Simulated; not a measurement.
# PrInPd2, PBE: a self-consistent calculation at fixed positions

Program: an electronic-structure code (development build), plane waves with its own PAW datasets. The cell is a known structure type with other elements put in, then strained and with its atoms displaced. It was generated, and needn't be a real material.

## Input

Lengths are in Å, energies in eV and positions fractional. Keys for the starting density, mixing and convergence are left out.

```yaml
crystal:
  lattice:
    - [-0.121548, 3.518557, 3.349095]
    - [3.428251, -0.068093, 3.29564]
    - [3.429858, 3.46671, -0.0697]
  atoms:
    - { symbol: Pr, position: [0.419369, 0.557903, 0.531876] }
    - { symbol: In, position: [0.130603, 0.026498, 0.961555] }
    - { symbol: Pd, position: [0.310021, 0.203602, 0.172105] }
    - { symbol: Pd, position: [0.761397, 0.768761, 0.744926] }
kpoints:
  mp_grid: { grid: [5, 5, 5], shift: [0.0, 0.5, 0.0] }
magnetization:
  spin_polarized: false
scf:
  occupations: { method: fermi_dirac }
  lower_state_search: "off"
hamiltonian:
  pseudopotentials: { kind: paw }
  xc: pbe
basis:
  ecutwfc: 420
```

## Result

- Free energy: -26477.3956 eV per cell, -6619.3489 eV per atom (its zero depends on the PAW datasets)
- Energy extrapolated to zero smearing: -26477.1845 eV per cell
- Valence electrons: 62
- k-points at the start of the run: 63
- Spin: not polarised

Electrons near each atom are the smooth valence density's integral over a sphere (radii in Å: Pr 1.40, In 1.40, Pd 1.40). The spheres may overlap, only waves up to 11 Å⁻¹ are summed, and the values aren't ionic charges.

| Atom | Electrons |
|---|---|
| Pr 1 | 10.68 |
| In 2 | 11.91 |
| Pd 3 | 17.62 |
| Pd 4 | 17.34 |

Long-wave Fourier components of the smooth valence density, as the integral over the cell of the density times exp(-iG·r), in electrons:

| h k l | d, Å | Re | Im |
|---|---|---|---|
| 1 0 0 | 4.076 | -4.67 | -9.80 |
| 0 0 1 | 4.000 | 7.54 | 5.46 |
| 0 1 0 | 3.991 | 7.56 | 1.72 |
| 1 1 1 | 3.891 | -8.48 | -6.75 |
| 1 0 1 | 3.525 | -12.3 | -3.60 |
| 0 1 1 | 3.487 | -7.88 | -11.1 |
| 1 1 0 | 3.356 | -14.1 | -2.55 |
| 1 -1 0 | 2.522 | 25.4 | -6.34 |
| 1 0 -1 | 2.463 | 21.9 | -11.1 |
| 1 1 2 | 2.437 | 24.5 | 2.37 |
| 0 1 -1 | 2.437 | 28.2 | -6.36 |
| 2 1 1 | 2.424 | 22.2 | -6.14 |
| 1 2 1 | 2.375 | 23.0 | -2.70 |
| 2 0 1 | 2.138 | 0.04 | -7.45 |

This state isn't known to be the ground state. Spin polarisation was switched off, and a magnetic state may lie much lower.
